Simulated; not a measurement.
# Rh3Zr, PBE: a self-consistent calculation at fixed positions

Program: an electronic-structure code (development build), plane waves with its own PAW datasets. The cell matches entry 1537867 of the Crystallography Open Database, at 0.963 times its volume per atom.

## Input

Lengths are in Å, energies in eV and positions fractional. Keys for the starting density, mixing and convergence are left out.

```yaml
crystal:
  lattice:
    - [3.877998, 0.0, 0.0]
    - [0.0, 3.877998, 0.0]
    - [0.0, 0.0, 3.877998]
  atoms:
    - { symbol: Rh, position: [0.0, 0.5, 0.5] }
    - { symbol: Rh, position: [0.5, 0.0, 0.5] }
    - { symbol: Rh, position: [0.5, 0.5, 0.0] }
    - { symbol: Zr, position: [0.0, 0.0, 0.0] }
kpoints:
  mp_grid: { grid: [5, 5, 5], shift: [0.0, 0.0, 0.0] }
magnetization:
  spin_polarized: false
scf:
  occupations: { method: gaussian, width: 0.0417 }
  lower_state_search: "off"
hamiltonian:
  pseudopotentials: { kind: paw }
  xc: pbe
basis:
  ecutwfc: 420
```

## Result

- Free energy: -23395.1107 eV per cell, -5848.7777 eV per atom (its zero depends on the PAW datasets)
- Energy extrapolated to zero smearing: -23395.1066 eV per cell
- Valence electrons: 63
- k-points at the start of the run: 10
- Spin: not polarised

Electrons near each atom are the smooth valence density's integral over a sphere (radii in Å: Rh 1.40, Zr 1.40). The spheres may overlap, only waves up to 11 Å⁻¹ are summed, and the values aren't ionic charges.

| Atom | Electrons |
|---|---|
| Rh 1 | 16.51 |
| Rh 2 | 16.51 |
| Rh 3 | 16.51 |
| Zr 4 | 10.39 |

Long-wave Fourier components of the smooth valence density, as its integral over the cell times exp(-iG·r), in electrons:

| h k l | d, Å | Re | Im |
|---|---|---|---|
| 0 0 1 | 3.878 | -5.12 | 0.00 |
| 0 1 0 | 3.878 | -5.12 | 0.00 |
| 1 0 0 | 3.878 | -5.12 | 0.00 |
| 0 1 1 | 2.742 | -4.56 | 0.00 |
| 0 1 -1 | 2.742 | -4.56 | 0.00 |
| 1 0 1 | 2.742 | -4.56 | 0.00 |
| 1 0 -1 | 2.742 | -4.56 | 0.00 |
| 1 1 0 | 2.742 | -4.56 | 0.00 |
| 1 -1 0 | 2.742 | -4.56 | 0.00 |
| 1 1 1 | 2.239 | 27.2 | 0.00 |
| 1 1 -1 | 2.239 | 27.2 | 0.00 |
| 1 -1 1 | 2.239 | 27.2 | 0.00 |
| 1 -1 -1 | 2.239 | 27.2 | 0.00 |
| 0 0 2 | 1.939 | 21.9 | 0.00 |

This state isn't known to be the ground state.
